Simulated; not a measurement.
# Se2B2N2, a composed functional: a self-consistent calculation at fixed positions

Program: an electronic-structure code (development build), plane waves with its own PAW datasets. The cell is a known structure type with other elements put in, then strained and with its atoms displaced. It was generated, and needn't be a real material.

## Input

Lengths are in Å, energies in eV and positions fractional. Keys for the starting density, mixing and convergence are left out.

```yaml
crystal:
  lattice:
    - [3.487826, 0.169549, -0.00556]
    - [1.46424, -5.59315, -0.099529]
    - [0.005157, -0.054405, -3.418244]
  atoms:
    - { symbol: Se, position: [0.139168, 0.727114, 0.744779] }
    - { symbol: Se, position: [0.862484, 0.282999, 0.253783] }
    - { symbol: B, position: [0.461962, 0.07278, 0.746355] }
    - { symbol: B, position: [0.528454, 0.922493, 0.248177] }
    - { symbol: "N", position: [0.343999, 0.332727, 0.750324] }
    - { symbol: "N", position: [0.675555, 0.666987, 0.250441] }
kpoints:
  mp_grid: { grid: [5, 3, 5], shift: [0.5, 0.5, 0.5] }
magnetization:
  spin_polarized: false
scf:
  occupations: { method: fermi_dirac, width: 0.0207 }
  lower_state_search: "off"
hamiltonian:
  pseudopotentials: { kind: paw }
  xc: { exchange: r2scan, correlation: pbe }
basis:
  ecutwfc: 500
```

## Result

- Free energy: -12029.3800 eV per cell, -2004.8967 eV per atom (its zero depends on the PAW datasets)
- Energy extrapolated to zero smearing: -12029.3785 eV per cell
- Valence electrons: 48
- k-points at the start of the run: 38
- Spin: not polarised

Electrons near each atom are the smooth valence density's integral over a sphere (radii in Å: Se 1.40, B 1.15, N 1.02). The spheres may overlap, only waves up to 11 Å⁻¹ are summed, and the values aren't ionic charges.

| Atom | Electrons |
|---|---|
| Se 1 | 14.82 |
| Se 2 | 14.80 |
| B 3 | 3.27 |
| B 4 | 3.30 |
| N 5 | 4.84 |
| N 6 | 4.87 |

Long-wave Fourier components of the smooth valence density, as its integral over the cell times exp(-iG·r), in electrons:

| h k l | d, Å | Re | Im |
|---|---|---|---|
| 0 1 0 | 5.655 | -5.14 | 0.22 |
| 1 0 0 | 3.417 | 8.13 | 0.05 |
| 0 0 1 | 3.417 | -0.67 | 0.02 |
| 1 1 0 | 3.234 | 8.00 | -0.43 |
| 0 1 1 | 2.968 | -14.1 | 0.60 |
| 0 1 -1 | 2.882 | 14.1 | -0.77 |
| 0 2 0 | 2.828 | -21.2 | 1.28 |
| 1 -1 0 | 2.690 | -12.9 | -0.86 |
| 1 2 0 | 2.439 | -12.0 | 0.70 |
| 1 0 -1 | 2.422 | -19.4 | 0.40 |
| 1 0 1 | 2.411 | 18.6 | -0.29 |
| 1 1 1 | 2.366 | -19.1 | 0.74 |
| 1 1 -1 | 2.332 | 18.2 | -0.83 |
| 0 2 1 | 2.215 | 3.06 | -0.30 |

This state isn't known to be the ground state.
